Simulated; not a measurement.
# U4O4S4, r2SCAN +U: a self-consistent calculation at fixed positions

Program: an electronic-structure code (development build), plane waves with its own PAW datasets. The cell matches entry 9009189 of the Crystallography Open Database, at 1.021 times its volume per atom.

## Input

Lengths are in Å, energies in eV and positions fractional. Keys for the starting density, mixing and convergence are left out.

```yaml
crystal:
  lattice:
    - [3.86925308, 3.86925308, 0.0]
    - [3.86925308, -3.86925308, 0.0]
    - [0.0, 0.0, 6.73972941]
  atoms:
    - { symbol: U, position: [0.25, 0.75, 0.2] }
    - { symbol: U, position: [0.75, 0.25, 0.2] }
    - { symbol: U, position: [0.25, 0.25, 0.8] }
    - { symbol: U, position: [0.75, 0.75, 0.8] }
    - { symbol: O, position: [0.0, 0.0, 0.0] }
    - { symbol: O, position: [0.5, 0.5, 0.0] }
    - { symbol: O, position: [0.0, 0.5, 0.0] }
    - { symbol: O, position: [0.5, 0.0, 0.0] }
    - { symbol: S, position: [0.25, 0.75, 0.638] }
    - { symbol: S, position: [0.75, 0.25, 0.638] }
    - { symbol: S, position: [0.25, 0.25, 0.362] }
    - { symbol: S, position: [0.75, 0.75, 0.362] }
kpoints:
  mp_grid: { grid: [4, 4, 3], shift: [0.0, 0.0, 0.0] }
magnetization:
  spin_polarized: true
scf:
  occupations: { method: fermi_dirac }
hamiltonian:
  pseudopotentials: { kind: paw }
  xc: r2scan
  hubbard:
    projectors: all-electron-ortho-atomic
    sites: [{ species: U, l: f, u_eff: 7.35 }]
basis:
  ecutwfc: 500
```

## Result

- Free energy: -62309.5614 eV per cell, -5192.4635 eV per atom (its zero depends on the PAW datasets)
- Energy extrapolated to zero smearing: -62309.5614 eV per cell
- Valence electrons: 104
- k-points at the start of the run: 26 (the crystal's symmetry wasn't imposed)
- Spin: collinear
- Total spin moment of the cell: about 0.0 μB

Electrons near each atom are the smooth valence density's integral over a sphere (radii in Å: U 1.40, O 0.95, S 1.32). The spheres may overlap, only waves up to 11 Å⁻¹ are summed, and the values aren't ionic charges. The spin moments are the program's own, from other spheres that don't overlap.

| Atom | Electrons | Spin moment, μB |
|---|---|---|
| U 1 | 10.67 | -1.75 |
| U 2 | 10.67 | 1.75 |
| U 3 | 10.67 | -1.75 |
| U 4 | 10.67 | 1.75 |
| O 5 | 5.82 | 0.00 |
| O 6 | 5.82 | 0.00 |
| O 7 | 5.82 | 0.00 |
| O 8 | 5.82 | 0.00 |
| S 9 | 5.50 | 0.01 |
| S 10 | 5.50 | -0.01 |
| S 11 | 5.50 | 0.01 |
| S 12 | 5.50 | -0.01 |

Long-wave Fourier components of the smooth valence density, as the integral over the cell of the density times exp(-iG·r), in electrons:

| h k l | d, Å | Re | Im |
|---|---|---|---|
| 0 0 1 | 6.740 | 23.3 | 0.00 |
| 0 0 2 | 3.370 | -3.26 | 0.00 |
| 1 1 1 | 3.356 | 0.00 | -14.3 |
| 1 1 -1 | 3.356 | 0.00 | 14.3 |
| 1 -1 1 | 3.356 | 0.00 | 14.3 |
| 1 -1 -1 | 3.356 | 0.00 | -14.3 |
| 0 2 0 | 2.736 | -10.3 | 0.00 |
| 2 0 0 | 2.736 | -10.3 | 0.00 |
| 1 1 2 | 2.541 | 0.00 | -16.7 |
| 1 1 -2 | 2.541 | 0.00 | 16.7 |
| 1 -1 2 | 2.541 | 0.00 | 16.7 |
| 1 -1 -2 | 2.541 | 0.00 | -16.7 |
| 0 2 1 | 2.535 | 16.2 | 0.00 |
| 0 2 -1 | 2.535 | 16.2 | 0.00 |

This state isn't known to be the ground state. An open f shell has many self-consistent states, and a run often ends in a higher one.
